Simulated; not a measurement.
# Sr2InTaO5F, r2SCAN: a self-consistent calculation at fixed positions

Program: an electronic-structure code (development build), plane waves with its own PAW datasets. The cell is a crystal's, with a point defect. It was generated, and needn't be a real material.

## Input

Lengths are in Å, energies in eV and positions fractional. Keys for the starting density, mixing and convergence are left out.

```yaml
crystal:
  lattice:
    - [0.001776, 4.109442, 4.114145]
    - [4.112932, -0.001418, 4.117339]
    - [4.105954, 4.105658, 0.00556]
  atoms:
    - { symbol: Sr, position: [0.256152, 0.223315, 0.260509] }
    - { symbol: Sr, position: [0.735973, 0.761776, 0.767041] }
    - { symbol: In, position: [0.018777, 0.976618, 0.021596] }
    - { symbol: Ta, position: [0.550544, 0.488045, 0.485555] }
    - { symbol: O, position: [0.712837, 0.248323, 0.292309] }
    - { symbol: O, position: [0.244475, 0.72888, 0.265138] }
    - { symbol: O, position: [0.265779, 0.758719, 0.726295] }
    - { symbol: O, position: [0.731407, 0.24183, 0.761175] }
    - { symbol: F, position: [0.273852, 0.251434, 0.743938] }
    - { symbol: O, position: [0.754779, 0.758945, 0.236072] }
kpoints:
  mp_grid: { grid: [4, 4, 4], shift: [0.0, 0.0, 0.5] }
magnetization:
  spin_polarized: false
scf:
  occupations: { method: fermi_dirac }
  lower_state_search: "off"
hamiltonian:
  pseudopotentials: { kind: paw }
  xc: r2scan
basis:
  ecutwfc: 500
```

## Result

- Free energy: -26329.9352 eV per cell, -2632.9935 eV per atom (its zero depends on the PAW datasets)
- Energy extrapolated to zero smearing: -26329.8826 eV per cell
- Valence electrons: 83
- k-points at the start of the run: 32
- Spin: not polarised

Electrons near each atom are the smooth valence density's integral over a sphere (radii in Å: Sr 1.40, In 1.40, Ta 1.40, O 0.95, F 0.96). The spheres may overlap, only waves up to 11 Å⁻¹ are summed, and the values aren't ionic charges.

| Atom | Electrons |
|---|---|
| Sr 1 | 7.98 |
| Sr 2 | 7.97 |
| In 3 | 12.00 |
| Ta 4 | 12.11 |
| O 5 | 5.84 |
| O 6 | 5.77 |
| O 7 | 5.73 |
| O 8 | 5.78 |
| F 9 | 6.79 |
| O 10 | 5.81 |

Long-wave Fourier components of the smooth valence density, as its integral over the cell times exp(-iG·r), in electrons:

| h k l | d, Å | Re | Im |
|---|---|---|---|
| 0 1 0 | 4.750 | 2.38 | 0.00 |
| 1 1 1 | 4.748 | -1.42 | -0.44 |
| 1 0 0 | 4.745 | -2.91 | 0.63 |
| 0 0 1 | 4.739 | -1.32 | -1.16 |
| 1 1 0 | 4.113 | 14.7 | 0.94 |
| 0 1 1 | 4.109 | 17.1 | 3.31 |
| 1 0 1 | 4.108 | 16.3 | -3.71 |
| 1 2 1 | 2.910 | 12.3 | 2.90 |
| 2 1 1 | 2.908 | 11.9 | -3.85 |
| 1 -1 0 | 2.907 | 13.6 | -5.81 |
| 0 1 -1 | 2.906 | 12.2 | 2.74 |
| 1 0 -1 | 2.904 | 12.6 | 0.50 |
| 1 1 2 | 2.903 | 14.3 | -2.49 |
| 2 2 1 | 2.481 | 4.97 | 2.24 |

This state isn't known to be the ground state.
